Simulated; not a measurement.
# Mn2Cl4, PBE: a self-consistent calculation at fixed positions

Program: an electronic-structure code (development build), plane waves with its own PAW datasets. The cell is a known structure type with other elements put in, at an estimated volume. It was generated, and needn't be a real material.

## Input

Lengths are in Å, energies in eV and positions fractional. Keys for the starting density, mixing and convergence are left out.

```yaml
crystal:
  lattice:
    - [5.87396509, 0.0, 0.0]
    - [0.0, 5.87396509, 0.0]
    - [0.0, 0.0, 3.8612608]
  atoms:
    - { symbol: Mn, position: [0.0, 0.0, 0.0], spin: 4.5 }
    - { symbol: Mn, position: [0.5, 0.5, 0.5], spin: 4.5 }
    - { symbol: Cl, position: [0.304, 0.304, 0.0] }
    - { symbol: Cl, position: [0.696, 0.696, 0.0] }
    - { symbol: Cl, position: [0.804, 0.196, 0.5] }
    - { symbol: Cl, position: [0.196, 0.804, 0.5] }
kpoints:
  mp_grid: { grid: [3, 3, 5], shift: [0.0, 0.0, 0.0] }
magnetization:
  spin_polarized: true
scf:
  occupations: { method: fermi_dirac, width: 0.0488 }
hamiltonian:
  pseudopotentials: { kind: paw }
  xc: pbe
basis:
  ecutwfc: 420
```

## Result

- Free energy: -12122.0170 eV per cell, -2020.3362 eV per atom (its zero depends on the PAW datasets)
- Energy extrapolated to zero smearing: -12122.0170 eV per cell
- Valence electrons: 58
- k-points at the start of the run: 23 (the crystal's symmetry wasn't imposed)
- Spin: collinear
- Total spin moment of the cell: about 0.0 μB

Electrons near each atom are the smooth valence density's integral over a sphere (radii in Å: Mn 1.40, Cl 1.28). The spheres may overlap, only waves up to 11 Å⁻¹ are summed, and the values aren't ionic charges. The spin moments are the program's own, from other spheres that don't overlap.

| Atom | Electrons | Spin moment, μB |
|---|---|---|
| Mn 1 | 13.90 | -4.30 |
| Mn 2 | 13.90 | 4.30 |
| Cl 3 | 6.26 | 0.03 |
| Cl 4 | 6.26 | 0.03 |
| Cl 5 | 6.26 | -0.03 |
| Cl 6 | 6.26 | -0.03 |

Long-wave Fourier components of the smooth valence density, as its integral over the cell times exp(-iG·r), in electrons:

| h k l | d, Å | Re | Im |
|---|---|---|---|
| 1 1 0 | 4.154 | 26.0 | 0.00 |
| 1 -1 0 | 4.154 | 26.0 | 0.00 |
| 0 1 1 | 3.227 | 16.2 | 0.00 |
| 0 1 -1 | 3.227 | 16.2 | 0.00 |
| 1 0 1 | 3.227 | 16.2 | 0.00 |
| 1 0 -1 | 3.227 | 16.2 | 0.00 |
| 0 2 0 | 2.937 | 9.84 | 0.00 |
| 2 0 0 | 2.937 | 9.84 | 0.00 |
| 1 1 1 | 2.828 | -11.5 | 0.00 |
| 1 1 -1 | 2.828 | -11.5 | 0.00 |
| 1 -1 1 | 2.828 | 11.5 | 0.00 |
| 1 -1 -1 | 2.828 | 11.5 | 0.00 |
| 1 2 0 | 2.627 | 6.71 | 0.00 |
| 1 -2 0 | 2.627 | -6.71 | 0.00 |

This state isn't known to be the ground state.
